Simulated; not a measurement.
# Sb2Na2Ti2O, PBE: a self-consistent calculation at fixed positions

Program: an electronic-structure code (development build), plane waves with its own PAW datasets. The cell is a slab in vacuum. It was generated, and needn't be a real material.

## Input

Lengths are in Å, energies in eV and positions fractional. Keys for the starting density, mixing and convergence are left out.

```yaml
crystal:
  lattice:
    - [4.131415, 0.0, 0.0]
    - [2.207413, 8.410417, 0.0]
    - [0.0, 0.0, 16.345695]
  atoms:
    - { symbol: Sb, position: [0.068011, 0.834673, 0.124514] }
    - { symbol: Sb, position: [0.88611, 0.262622, 0.067951] }
    - { symbol: Na, position: [0.298547, 0.443294, 0.168935] }
    - { symbol: Na, position: [0.604958, 0.637923, 0.018767] }
    - { symbol: Ti, position: [0.875222, 0.100849, 0.199407] }
    - { symbol: Ti, position: [0.513521, 0.01892, 0.095231] }
    - { symbol: O, position: [0.461831, 0.094424, 0.214239] }
kpoints:
  mp_grid: { grid: [5, 2, 1], shift: [0.5, 0.5, 0.0] }
magnetization:
  spin_polarized: false
scf:
  occupations: { method: fermi_dirac }
  lower_state_search: "off"
hamiltonian:
  pseudopotentials: { kind: paw }
  xc: pbe
basis:
  ecutwfc: 420
```

## Result

- Free energy: -21509.4718 eV per cell, -3072.7817 eV per atom (its zero depends on the PAW datasets)
- Energy extrapolated to zero smearing: -21509.4073 eV per cell
- Valence electrons: 78
- k-points at the start of the run: 5
- Spin: not polarised

Electrons near each atom are the smooth valence density's integral over a sphere (radii in Å: Sb 1.40, Na 1.40, Ti 1.40, O 0.95). The spheres may overlap, only waves up to 11 Å⁻¹ are summed, and the values aren't ionic charges.

| Atom | Electrons |
|---|---|
| Sb 1 | 13.40 |
| Sb 2 | 13.25 |
| Na 3 | 8.25 |
| Na 4 | 8.23 |
| Ti 5 | 11.71 |
| Ti 6 | 11.11 |
| O 7 | 5.72 |

Long-wave Fourier components of the smooth valence density, as its integral over the cell times exp(-iG·r), in electrons:

| h k l | d, Å | Re | Im |
|---|---|---|---|
| 0 0 1 | 16.346 | 51.7 | -48.9 |
| 0 1 0 | 8.410 | 17.4 | -9.58 |
| 0 0 2 | 8.173 | 2.96 | -53.1 |
| 0 1 1 | 7.479 | -1.48 | -19.1 |
| 0 1 -1 | 7.479 | 16.4 | 12.9 |
| 0 1 2 | 5.861 | -14.5 | -8.34 |
| 0 1 -2 | 5.861 | -3.36 | 20.6 |
| 0 0 3 | 5.449 | -19.8 | -23.4 |
| 0 1 3 | 4.573 | -10.4 | 1.24 |
| 0 1 -3 | 4.573 | -15.7 | 7.48 |
| 0 2 0 | 4.205 | 1.01 | -6.27 |
| 0 0 4 | 4.086 | -10.4 | -1.33 |
| 0 2 1 | 4.073 | -6.97 | -7.30 |
| 0 2 -1 | 4.073 | -0.94 | 3.84 |

This state isn't known to be the ground state.
